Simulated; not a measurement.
# CAsH4Cl, PBE: a self-consistent calculation at fixed positions

Program: an electronic-structure code (development build), plane waves with its own PAW datasets. The system is an isolated atom, molecule or cluster in a periodic box.

## Input

Lengths are in Å, energies in eV and positions fractional. Keys for the starting density, mixing and convergence are left out.

```yaml
crystal:
  lattice:
    - [13.658409, 0.0, 0.0]
    - [0.0, 13.563025, 0.0]
    - [0.0, 0.0, 13.423376]
  atoms:
    - { symbol: C, position: [0.469516166, 0.525625231, 0.538003984] }
    - { symbol: As, position: [0.606245992, 0.502341943, 0.503703025] }
    - { symbol: H, position: [0.44604544, 0.478446387, 0.599351674] }
    - { symbol: Cl, position: [0.393754008, 0.505790927, 0.434973246] }
    - { symbol: H, position: [0.460016832, 0.603476874, 0.56284224] }
    - { symbol: H, position: [0.600309235, 0.540516161, 0.400648326] }
    - { symbol: H, position: [0.595030918, 0.396523126, 0.484103682] }
kpoints:
  mp_grid: { grid: [1, 1, 1], shift: [0.0, 0.0, 0.0] }
magnetization:
  spin_polarized: false
scf:
  occupations: { method: fermi_dirac }
  lower_state_search: "off"
hamiltonian:
  pseudopotentials: { kind: paw }
  xc: pbe
basis:
  ecutwfc: 420
```

## Result

- Free energy: -6250.0444 eV per cell, -892.8635 eV per atom (its zero depends on the PAW datasets)
- Energy extrapolated to zero smearing: -6250.0444 eV per cell
- Valence electrons: 30
- k-points at the start of the run: 1
- Spin: not polarised

Electrons near each atom are the smooth valence density's integral over a sphere (radii in Å: C 1.06, As 1.40, H 0.66, Cl 1.28). The spheres may overlap, only waves up to 11 Å⁻¹ are summed, and the values aren't ionic charges.

| Atom | Electrons |
|---|---|
| C 1 | 4.37 |
| As 2 | 14.62 |
| H 3 | 0.87 |
| Cl 4 | 6.38 |
| H 5 | 0.85 |
| H 6 | 0.72 |
| H 7 | 0.74 |

Long-wave Fourier components of the smooth valence density, as the integral over the cell of the density times exp(-iG·r), in electrons:

| h k l | d, Å | Re | Im |
|---|---|---|---|
| 1 0 0 | 13.658 | -24.0 | 4.67 |
| 0 1 0 | 13.563 | -28.7 | 1.19 |
| 0 0 1 | 13.423 | -28.1 | -1.22 |
| 1 1 0 | 9.624 | 23.4 | -5.63 |
| 1 -1 0 | 9.624 | 22.6 | -3.48 |
| 1 0 1 | 9.574 | 21.4 | -4.28 |
| 1 0 -1 | 9.574 | 23.6 | -5.56 |
| 0 1 1 | 9.541 | 26.8 | 0.14 |
| 0 1 -1 | 9.541 | 27.0 | -2.26 |
| 1 1 1 | 7.822 | -20.7 | 5.15 |
| 1 1 -1 | 7.822 | -23.1 | 6.38 |
| 1 -1 1 | 7.822 | -20.2 | 3.17 |
| 1 -1 -1 | 7.822 | -22.0 | 4.52 |
| 2 0 0 | 6.829 | 9.93 | -6.71 |

This state isn't known to be the ground state.
